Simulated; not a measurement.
# NiO2Ag2, r2SCAN: a self-consistent calculation at fixed positions

Program: an electronic-structure code (development build), plane waves with its own PAW datasets. The cell is strained, with displaced atoms. It was generated, and needn't be a real material.

## Input

Lengths are in Å, energies in eV and positions fractional. Keys for the starting density, mixing and convergence are left out.

```yaml
crystal:
  lattice:
    - [0.03301, 2.763019, -0.060261]
    - [2.443658, -1.352922, 0.052556]
    - [-0.874882, 1.537998, -7.765385]
  atoms:
    - { symbol: Ni, position: [0.001457, 0.000465, 0.0021] }
    - { symbol: O, position: [0.38367, 0.641361, 0.874826] }
    - { symbol: O, position: [0.597558, 0.35465, 0.129986] }
    - { symbol: Ag, position: [0.796594, 0.22699, 0.638746] }
    - { symbol: Ag, position: [0.216518, 0.780402, 0.353026] }
kpoints:
  mp_grid: { grid: [7, 7, 3], shift: [0.5, 0.5, 0.5] }
magnetization:
  spin_polarized: false
scf:
  occupations: { method: cold, width: 0.1168 }
  lower_state_search: "off"
hamiltonian:
  pseudopotentials: { kind: paw }
  xc: r2scan
basis:
  ecutwfc: 500
```

## Result

- Free energy: -22187.3297 eV per cell, -4437.4659 eV per atom (its zero depends on the PAW datasets)
- Energy extrapolated to zero smearing: -22187.3280 eV per cell
- Valence electrons: 68
- k-points at the start of the run: 74
- Spin: not polarised

Electrons near each atom are the smooth valence density's integral over a sphere (radii in Å: Ni 1.38, O 0.95, Ag 1.40). The spheres may overlap, only waves up to 11 Å⁻¹ are summed, and the values aren't ionic charges.

| Atom | Electrons |
|---|---|
| Ni 1 | 19.10 |
| O 2 | 5.75 |
| O 3 | 5.77 |
| Ag 4 | 18.23 |
| Ag 5 | 18.28 |

Long-wave Fourier components of the smooth valence density, as the integral over the cell of the density times exp(-iG·r), in electrons:

| h k l | d, Å | Re | Im |
|---|---|---|---|
| 0 0 1 | 7.721 | 2.93 | -0.91 |
| 0 0 2 | 3.861 | 8.17 | -0.71 |
| 0 0 3 | 2.574 | 26.5 | 1.32 |
| 0 1 0 | 2.441 | 10.9 | -0.18 |
| 0 1 -1 | 2.415 | -5.38 | 1.05 |
| 1 0 0 | 2.412 | 11.4 | -0.67 |
| 1 0 1 | 2.395 | -7.76 | 0.00 |
| 1 -1 1 | 2.382 | 11.8 | -0.36 |
| 1 -1 0 | 2.313 | -6.64 | 0.26 |
| 0 1 1 | 2.248 | 17.4 | -0.14 |
| 1 -1 2 | 2.241 | 16.1 | -0.10 |
| 1 0 -1 | 2.220 | 16.0 | -1.23 |
| 0 1 -2 | 2.190 | 34.0 | -0.82 |
| 1 0 2 | 2.180 | 32.3 | -0.09 |

This state isn't known to be the ground state. Spin polarisation was switched off, and a magnetic state may lie much lower.
